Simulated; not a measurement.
# Pb2Mg2Al4Cl2, a composed functional: a self-consistent calculation at fixed positions

Program: an electronic-structure code (development build), plane waves with its own PAW datasets. The cell is a known structure type with other elements put in, then strained and with its atoms displaced. It was generated, and needn't be a real material.

## Input

Lengths are in Å, energies in eV and positions fractional. Keys for the starting density, mixing and convergence are left out.

```yaml
crystal:
  lattice:
    - [5.660683, 0.00697, -0.001376]
    - [2.822725, -6.245351, -0.023834]
    - [0.001338, -0.020596, -5.553185]
  atoms:
    - { symbol: Pb, position: [0.32584, 0.273383, 0.730576] }
    - { symbol: Pb, position: [0.60408, 0.741599, 0.245194] }
    - { symbol: Mg, position: [0.091294, 0.819848, 0.735653] }
    - { symbol: Mg, position: [0.907602, 0.16768, 0.236213] }
    - { symbol: Al, position: [0.261932, 0.004906, 0.009708] }
    - { symbol: Al, position: [0.801901, 0.023183, 0.496271] }
    - { symbol: Al, position: [0.823741, 0.986107, 0.992134] }
    - { symbol: Al, position: [0.195436, 0.990176, 0.492751] }
    - { symbol: Cl, position: [0.795792, 0.484887, 0.789092] }
    - { symbol: Cl, position: [0.259006, 0.511747, 0.2664] }
kpoints:
  mp_grid: { grid: [4, 3, 3], shift: [0.0, 0.0, 0.5] }
magnetization:
  spin_polarized: false
scf:
  occupations: { method: methfessel_paxton, width: 0.2089 }
  lower_state_search: "off"
hamiltonian:
  pseudopotentials: { kind: paw }
  xc: { exchange: { rpbe: 0.57, slater: 0.43 }, correlation: pbe }
basis:
  ecutwfc: 420
```

## Result

- Free energy: -31500.5724 eV per cell, -3150.0572 eV per atom (its zero depends on the PAW datasets)
- Energy extrapolated to zero smearing: -31500.5691 eV per cell
- Valence electrons: 74
- k-points at the start of the run: 19
- Spin: not polarised

Electrons near each atom are the smooth valence density's integral over a sphere (radii in Å: Pb 1.40, Mg 1.40, Al 1.40, Cl 1.28). The spheres may overlap, only waves up to 11 Å⁻¹ are summed, and the values aren't ionic charges.

| Atom | Electrons |
|---|---|
| Pb 1 | 12.13 |
| Pb 2 | 12.18 |
| Mg 3 | 9.86 |
| Mg 4 | 10.00 |
| Al 5 | 2.67 |
| Al 6 | 2.81 |
| Al 7 | 2.59 |
| Al 8 | 2.92 |
| Cl 9 | 6.15 |
| Cl 10 | 6.13 |

Long-wave Fourier components of the smooth valence density, as its integral over the cell times exp(-iG·r), in electrons:

| h k l | d, Å | Re | Im |
|---|---|---|---|
| 0 1 0 | 6.249 | 2.39 | 0.26 |
| 0 0 1 | 5.553 | -0.31 | -0.41 |
| 1 0 0 | 5.161 | 3.85 | -3.45 |
| 1 1 0 | 5.152 | 1.55 | -2.15 |
| 0 1 1 | 4.166 | 5.42 | -1.19 |
| 0 1 -1 | 4.136 | -6.40 | 1.69 |
| 1 0 -1 | 3.785 | -12.8 | -1.35 |
| 1 1 1 | 3.783 | -11.9 | -7.09 |
| 1 0 1 | 3.776 | 13.3 | 7.85 |
| 1 1 -1 | 3.770 | 11.4 | 0.82 |
| 1 -1 0 | 3.359 | 11.4 | 3.81 |
| 1 2 0 | 3.351 | 13.2 | 1.49 |
| 0 2 0 | 3.124 | -13.4 | 0.92 |
| 1 -1 -1 | 2.881 | -28.7 | -0.02 |

This state isn't known to be the ground state.
